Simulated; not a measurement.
# Al15As16, r2SCAN: a self-consistent calculation at fixed positions

Program: an electronic-structure code (development build), plane waves with its own PAW datasets. The cell is a crystal's, with a point defect. It was generated, and needn't be a real material.

## Input

Lengths are in Å, energies in eV and positions fractional. Keys for the starting density, mixing and convergence are left out.

```yaml
crystal:
  lattice:
    - [-5.73972584, 5.73972584, 5.73972584]
    - [5.73972584, -5.73972584, 5.73972584]
    - [5.73972584, 5.73972584, -5.73972584]
  atoms:
    - { symbol: Al, position: [0.0, 0.25, 0.75] }
    - { symbol: Al, position: [0.0, 0.5, 0.5] }
    - { symbol: Al, position: [0.0, 0.75, 0.25] }
    - { symbol: Al, position: [0.25, 0.0, 0.75] }
    - { symbol: Al, position: [0.25, 0.25, 0.5] }
    - { symbol: Al, position: [0.25, 0.5, 0.25] }
    - { symbol: Al, position: [0.25, 0.75, 0.0] }
    - { symbol: Al, position: [0.5, 0.0, 0.5] }
    - { symbol: Al, position: [0.5, 0.25, 0.25] }
    - { symbol: Al, position: [0.5, 0.5, 0.0] }
    - { symbol: Al, position: [0.5, 0.75, 0.75] }
    - { symbol: Al, position: [0.75, 0.0, 0.25] }
    - { symbol: Al, position: [0.75, 0.25, 0.0] }
    - { symbol: Al, position: [0.75, 0.5, 0.75] }
    - { symbol: Al, position: [0.75, 0.75, 0.5] }
    - { symbol: As, position: [0.247889812, 0.247889812, 0.247889812], spin: 0.25 }
    - { symbol: As, position: [0.25, 0.5, 0.0] }
    - { symbol: As, position: [0.25, 0.75, 0.75] }
    - { symbol: As, position: [0.25, 0.0, 0.5] }
    - { symbol: As, position: [0.5, 0.25, 0.0] }
    - { symbol: As, position: [0.5, 0.5, 0.75] }
    - { symbol: As, position: [0.5, 0.75, 0.5] }
    - { symbol: As, position: [0.5, 0.0, 0.25] }
    - { symbol: As, position: [0.75, 0.25, 0.75] }
    - { symbol: As, position: [0.75, 0.5, 0.5] }
    - { symbol: As, position: [0.75, 0.75, 0.25] }
    - { symbol: As, position: [0.752110188, 0.0, 0.0], spin: 0.25 }
    - { symbol: As, position: [0.0, 0.25, 0.5] }
    - { symbol: As, position: [0.0, 0.5, 0.25] }
    - { symbol: As, position: [0.0, 0.752110188, 0.0], spin: 0.25 }
    - { symbol: As, position: [0.0, 0.0, 0.752110188], spin: 0.25 }
kpoints:
  mp_grid: { grid: [3, 3, 3], shift: [0.0, 0.0, 0.0] }
magnetization:
  spin_polarized: true
scf:
  occupations: { method: fermi_dirac, width: 0.0241 }
hamiltonian:
  pseudopotentials: { kind: paw }
  xc: r2scan
basis:
  ecutwfc: 500
total_charge: -2
```

## Result

- Free energy: -85942.9400 eV per cell, -2772.3529 eV per atom (its zero depends on the PAW datasets)
- Energy extrapolated to zero smearing: -85942.9351 eV per cell
- Valence electrons: 287
- k-points at the start of the run: 4
- Spin: collinear, with every site's spin moment under 0.01 μB

Electrons near each atom are the smooth valence density's integral over a sphere (radii in Å: Al 1.40, As 1.40). The spheres may overlap, only waves up to 11 Å⁻¹ are summed, and the values aren't ionic charges.

| Atom | Electrons |
|---|---|
| Al 1 | 2.12 |
| Al 2 | 2.13 |
| Al 3 | 2.12 |
| Al 4 | 2.12 |
| Al 5 | 2.12 |
| Al 6 | 2.12 |
| Al 7 | 2.12 |
| Al 8 | 2.13 |
| Al 9 | 2.12 |
| Al 10 | 2.13 |
| Al 11 | 2.12 |
| Al 12 | 2.12 |
| Al 13 | 2.12 |
| Al 14 | 2.12 |
| Al 15 | 2.12 |
| As 16 | 14.16 |
| As 17 | 14.34 |
| As 18 | 14.34 |
| As 19 | 14.34 |
| As 20 | 14.34 |
| As 21 | 14.34 |
| As 22 | 14.34 |
| As 23 | 14.34 |
| As 24 | 14.34 |
| As 25 | 14.34 |
| As 26 | 14.34 |
| As 27 | 14.16 |
| As 28 | 14.34 |
| As 29 | 14.34 |
| As 30 | 14.16 |
| As 31 | 14.16 |

Long-wave Fourier components of the smooth valence density, as its integral over the cell times exp(-iG·r), in electrons:

| h k l | d, Å | Re | Im |
|---|---|---|---|
| 0 0 1 | 8.117 | -1.80 | 0.00 |
| 0 1 0 | 8.117 | -1.80 | 0.00 |
| 0 1 -1 | 8.117 | -1.80 | 0.00 |
| 1 0 0 | 8.117 | -1.80 | 0.00 |
| 1 0 -1 | 8.117 | -1.80 | 0.00 |
| 1 -1 0 | 8.117 | -1.80 | 0.00 |
| 1 1 -1 | 5.740 | -1.12 | 0.00 |
| 1 -1 1 | 5.740 | -1.12 | 0.00 |
| 1 -1 -1 | 5.740 | -1.12 | 0.00 |
| 0 1 1 | 4.686 | -1.02 | -0.18 |
| 0 1 -2 | 4.686 | -1.02 | -0.18 |
| 0 2 -1 | 4.686 | -1.02 | 0.18 |
| 1 0 1 | 4.686 | -1.02 | -0.18 |
| 1 0 -2 | 4.686 | -1.02 | -0.18 |

This state isn't known to be the ground state.
